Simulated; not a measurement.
# Sn2Lu2Zn2, HSE06: a self-consistent calculation at fixed positions

Program: an electronic-structure code (development build), plane waves with its own PAW datasets. The cell is a known structure type with other elements put in, at an estimated volume. It was generated, and needn't be a real material.

## Input

Lengths are in Å, energies in eV and positions fractional. Keys for the starting density, mixing and convergence are left out.

```yaml
crystal:
  lattice:
    - [4.486608, 0.0, 0.0]
    - [-2.243304, 3.885519, 0.0]
    - [0.0, 0.0, 7.000463]
  atoms:
    - { symbol: Sn, position: [0.3333, 0.6667, 0.279] }
    - { symbol: Sn, position: [0.6666, 0.3333, 0.779] }
    - { symbol: Lu, position: [0.0, 0.0, 0.0] }
    - { symbol: Lu, position: [0.0, 0.0, 0.5] }
    - { symbol: Zn, position: [0.3333, 0.6667, 0.685] }
    - { symbol: Zn, position: [0.6666, 0.3333, 0.185] }
kpoints:
  mp_grid: { grid: [3, 3, 2], shift: [0, 0, 0] }
magnetization:
  spin_polarized: false
scf:
  occupations: { method: fermi_dirac }
hamiltonian:
  pseudopotentials: { kind: paw }
  xc: hse06
basis:
  ecutwfc: 420
```

## Result

The hybrid ran on the mesh above. Its free energy and density were then corrected to a 5×5×3 mesh, by adding the change that a PBE run showed between the two meshes.

- Free energy: -48161.4117 eV per cell, -8026.9020 eV per atom (its zero depends on the PAW datasets)
- Valence electrons: 102
- k-points at the start of the run: 8
- Spin: not polarised

Electrons near each atom are the smooth valence density's integral over a sphere (radii in Å: Sn 1.40, Lu 1.40, Zn 1.40). The spheres may overlap, only waves up to 11 Å⁻¹ are summed, and the values aren't ionic charges.

| Atom | Electrons |
|---|---|
| Sn 1 | 12.52 |
| Sn 2 | 12.52 |
| Lu 3 | 22.91 |
| Lu 4 | 22.91 |
| Zn 5 | 11.48 |
| Zn 6 | 11.48 |

Long-wave Fourier components of the smooth valence density, as its integral over the cell times exp(-iG·r), in electrons:

| h k l | d, Å | Re | Im |
|---|---|---|---|
| 0 1 0 | 3.885 | 19.6 | 0.00 |
| 1 0 0 | 3.885 | 19.6 | -0.01 |
| 1 -1 0 | 3.885 | 19.6 | -0.01 |
| 0 0 2 | 3.500 | 7.38 | -6.77 |
| 0 1 1 | 3.397 | 1.07 | -9.03 |
| 0 1 -1 | 3.397 | -1.07 | -9.03 |
| 1 0 1 | 3.397 | -1.07 | 9.03 |
| 1 0 -1 | 3.397 | 1.07 | 9.03 |
| 1 -1 1 | 3.397 | 1.07 | -9.03 |
| 1 -1 -1 | 3.397 | -1.07 | -9.03 |
| 0 1 2 | 2.601 | 43.1 | 3.11 |
| 0 1 -2 | 2.601 | 43.1 | -3.11 |
| 1 0 2 | 2.601 | 43.2 | 3.12 |
| 1 0 -2 | 2.601 | 43.1 | -3.11 |

This state isn't known to be the ground state.
